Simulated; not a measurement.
# Hg10, r2SCAN: a self-consistent calculation at fixed positions

Program: an electronic-structure code (development build), plane waves with its own PAW datasets. The cell is a slab in vacuum. It was generated, and needn't be a real material.

## Input

Lengths are in Å, energies in eV and positions fractional. Keys for the starting density, mixing and convergence are left out.

```yaml
crystal:
  lattice:
    - [5.574605, 0.0, 0.0]
    - [-0.072987, -3.269476, 0.0]
    - [0.0, 0.0, 21.845686]
  atoms:
    - { symbol: Hg, position: [0.297894, 0.493266, 0.041224] }
    - { symbol: Hg, position: [0.29012, 0.026847, 0.173277] }
    - { symbol: Hg, position: [0.230848, 0.570182, 0.298862] }
    - { symbol: Hg, position: [0.22498, 0.058008, 0.437485] }
    - { symbol: Hg, position: [0.255302, 0.400473, 0.575612] }
    - { symbol: Hg, position: [0.693322, 0.98551, 0.077782] }
    - { symbol: Hg, position: [0.739517, 0.513166, 0.217238] }
    - { symbol: Hg, position: [0.756885, 0.987223, 0.342552] }
    - { symbol: Hg, position: [0.717319, 0.459298, 0.470517] }
    - { symbol: Hg, position: [0.717421, 0.978949, 0.603736] }
kpoints:
  mp_grid: { grid: [3, 6, 1], shift: [0.0, 0.5, 0.0] }
magnetization:
  spin_polarized: false
scf:
  occupations: { method: fermi_dirac }
  lower_state_search: "off"
hamiltonian:
  pseudopotentials: { kind: paw }
  xc: r2scan
basis:
  ecutwfc: 500
```

## Result

- Free energy: -138277.1659 eV per cell, -13827.7166 eV per atom (its zero depends on the PAW datasets)
- Energy extrapolated to zero smearing: -138277.1325 eV per cell
- Valence electrons: 200
- k-points at the start of the run: 9
- Spin: not polarised

Electrons near each atom are the smooth valence density's integral over a sphere (radii in Å: Hg 1.40). The spheres may overlap, only waves up to 11 Å⁻¹ are summed, and the values aren't ionic charges.

| Atom | Electrons |
|---|---|
| Hg 1 | 18.56 |
| Hg 2 | 18.55 |
| Hg 3 | 18.54 |
| Hg 4 | 18.53 |
| Hg 5 | 18.53 |
| Hg 6 | 18.57 |
| Hg 7 | 18.54 |
| Hg 8 | 18.55 |
| Hg 9 | 18.54 |
| Hg 10 | 18.52 |

Long-wave Fourier components of the smooth valence density, as its integral over the cell times exp(-iG·r), in electrons:

| h k l | d, Å | Re | Im |
|---|---|---|---|
| 0 0 1 | 21.846 | -38.1 | -76.8 |
| 0 0 2 | 10.923 | 23.3 | -33.8 |
| 0 0 3 | 7.282 | 0.47 | 2.57 |
| 1 0 0 | 5.573 | -18.6 | -0.19 |
| 0 0 4 | 5.461 | -5.70 | -26.9 |
| 1 0 1 | 5.400 | -11.4 | -5.40 |
| 1 0 -1 | 5.400 | -6.88 | -12.7 |
| 1 0 2 | 4.964 | -7.93 | 11.2 |
| 1 0 -2 | 4.964 | -9.23 | -23.2 |
| 1 0 3 | 4.426 | 3.91 | 5.21 |
| 1 0 -3 | 4.426 | 3.02 | -3.57 |
| 0 0 5 | 4.369 | 20.5 | -25.0 |
| 1 0 4 | 3.901 | -0.56 | -4.95 |
| 1 0 -4 | 3.901 | 2.60 | -14.1 |

This state isn't known to be the ground state.
